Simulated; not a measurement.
# Na4Ge4Y4, a composed functional: a self-consistent calculation at fixed positions

Program: an electronic-structure code (development build), plane waves with its own PAW datasets. The cell is a known structure type with other elements put in, then strained and with its atoms displaced. It was generated, and needn't be a real material.

## Input

Lengths are in Å, energies in eV and positions fractional. Keys for the starting density, mixing and convergence are left out.

```yaml
crystal:
  lattice:
    - [7.464619, -0.154944, 0.069808]
    - [-0.090353, 4.399492, -0.026887]
    - [0.080978, -0.053485, 8.913137]
  atoms:
    - { symbol: Na, position: [0.147389, 0.204327, 0.055325] }
    - { symbol: Na, position: [0.340907, 0.725234, 0.559886] }
    - { symbol: Na, position: [0.628153, 0.280495, 0.47247] }
    - { symbol: Na, position: [0.830706, 0.734645, 0.9551] }
    - { symbol: Ge, position: [0.286426, 0.242184, 0.360437] }
    - { symbol: Ge, position: [0.219583, 0.757414, 0.882008] }
    - { symbol: Ge, position: [0.746502, 0.25934, 0.144886] }
    - { symbol: Ge, position: [0.721011, 0.759329, 0.613498] }
    - { symbol: "Y", position: [0.018416, 0.228438, 0.683185] }
    - { symbol: "Y", position: [0.467525, 0.758696, 0.16135] }
    - { symbol: "Y", position: [0.518747, 0.284486, 0.819719] }
    - { symbol: "Y", position: [0.961479, 0.763214, 0.313531] }
kpoints:
  mp_grid: { grid: [3, 4, 2], shift: [0.5, 0.5, 0.5] }
magnetization:
  spin_polarized: false
scf:
  occupations: { method: fermi_dirac }
  lower_state_search: "off"
hamiltonian:
  pseudopotentials: { kind: paw }
  xc: { exchange: b88, correlation: lda }
basis:
  ecutwfc: 420
```

## Result

- Free energy: -38992.2114 eV per cell, -3249.3510 eV per atom (its zero depends on the PAW datasets)
- Energy extrapolated to zero smearing: -38992.1707 eV per cell
- Valence electrons: 136
- k-points at the start of the run: 12
- Spin: not polarised

Electrons near each atom are the smooth valence density's integral over a sphere (radii in Å: Na 1.40, Ge 1.40, Y 1.40). The spheres may overlap, only waves up to 11 Å⁻¹ are summed, and the values aren't ionic charges.

| Atom | Electrons |
|---|---|
| Na 1 | 8.51 |
| Na 2 | 8.42 |
| Na 3 | 8.56 |
| Na 4 | 8.44 |
| Ge 5 | 12.96 |
| Ge 6 | 13.00 |
| Ge 7 | 13.01 |
| Ge 8 | 13.02 |
| Y 9 | 8.76 |
| Y 10 | 8.84 |
| Y 11 | 8.80 |
| Y 12 | 8.79 |

Long-wave Fourier components of the smooth valence density, as its integral over the cell times exp(-iG·r), in electrons:

| h k l | d, Å | Re | Im |
|---|---|---|---|
| 0 0 1 | 8.912 | 0.81 | -1.47 |
| 1 0 0 | 7.459 | -4.49 | 0.34 |
| 1 0 1 | 5.771 | 8.71 | -1.66 |
| 1 0 -1 | 5.670 | 7.78 | -3.39 |
| 0 0 2 | 4.456 | 4.44 | -4.37 |
| 0 1 0 | 4.396 | 0.36 | 0.56 |
| 0 1 -1 | 3.961 | 18.5 | 3.27 |
| 0 1 1 | 3.925 | -14.8 | 0.22 |
| 1 -1 0 | 3.857 | 5.54 | -6.64 |
| 1 0 2 | 3.856 | 24.1 | 3.14 |
| 1 0 -2 | 3.795 | -29.2 | -1.71 |
| 2 0 0 | 3.729 | -26.2 | -2.49 |
| 1 1 0 | 3.721 | 4.09 | -0.53 |
| 1 -1 1 | 3.566 | -13.8 | -2.33 |

This state isn't known to be the ground state.
